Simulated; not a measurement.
# DyH2, r2SCAN +U with spin-orbit coupling: a self-consistent calculation at fixed positions

Program: an electronic-structure code (development build), plane waves with its own PAW datasets. The cell is strained, with displaced atoms. It was generated, and needn't be a real material.

## Input

Lengths are in Å, energies in eV and positions fractional. Keys for the starting density, mixing and convergence are left out.

```yaml
crystal:
  lattice:
    - [-0.007377, 2.501271, 2.551816]
    - [2.55052, -0.02572, 2.570158]
    - [2.54895, 2.518043, -0.024149]
  atoms:
    - { symbol: Dy, position: [0.050875, 0.021401, 0.989096] }
    - { symbol: H, position: [0.271055, 0.26583, 0.186816] }
    - { symbol: H, position: [0.683869, 0.732194, 0.811351] }
kpoints:
  mp_grid: { grid: [6, 6, 6], shift: [0.5, 0.5, 0.0] }
magnetization:
  noncollinear: true
  spin_orbit: true
scf:
  occupations: { method: fermi_dirac }
hamiltonian:
  pseudopotentials: { kind: paw_fr }
  xc: r2scan
  hubbard:
    projectors: all-electron-ortho-atomic
    sites: [{ species: Dy, l: f, u: 8.12, j: 0.33 }]
basis:
  ecutwfc: 500
```

## Result

- Free energy: -10625.4484 eV per cell, -3541.8161 eV per atom (its zero depends on the PAW datasets)
- Energy extrapolated to zero smearing: -10625.4387 eV per cell
- Valence electrons: 22
- k-points at the start of the run: 108
- Spin: spinor wavefunctions, with every site's spin moment under 0.01 μB

Electrons near each atom are the smooth valence density's integral over a sphere (radii in Å: Dy 1.40, H 0.66). The spheres may overlap, only waves up to 11 Å⁻¹ are summed, and the values aren't ionic charges.

| Atom | Electrons |
|---|---|
| Dy 1 | 18.15 |
| H 2 | 0.75 |
| H 3 | 0.76 |

Eigenvalues of the Hubbard occupation matrices (spin and orbital together):

- Dy 1 4f: 0.00 0.00 0.01 0.01 0.95 0.95 0.98 0.98 1.00 1.00 1.00 1.00 1.00 1.00

Long-wave Fourier components of the smooth valence density, as the integral over the cell of the density times exp(-iG·r), in electrons:

| h k l | d, Å | Re | Im |
|---|---|---|---|
| 0 1 0 | 2.961 | 12.4 | -1.69 |
| 0 0 1 | 2.959 | 13.3 | 0.87 |
| 1 0 0 | 2.933 | 11.6 | -3.99 |
| 1 1 1 | 2.922 | 11.7 | -4.70 |
| 1 1 0 | 2.573 | 8.85 | -5.20 |
| 0 1 1 | 2.553 | 9.86 | -0.77 |
| 1 0 1 | 2.522 | 9.40 | -2.99 |
| 0 1 -1 | 1.816 | 8.36 | -1.56 |
| 1 0 -1 | 1.814 | 7.85 | -2.81 |
| 1 2 1 | 1.810 | 7.55 | -3.68 |
| 1 -1 0 | 1.798 | 8.34 | -1.28 |
| 1 1 2 | 1.791 | 7.98 | -2.23 |
| 2 1 1 | 1.786 | 6.54 | -4.63 |
| 1 1 -1 | 1.555 | 4.75 | -3.02 |

A later search on this cell and these settings reached a state 1906 meV per atom lower, so the state above isn't the ground state. An open f shell has many self-consistent states, and a run often ends in a higher one.
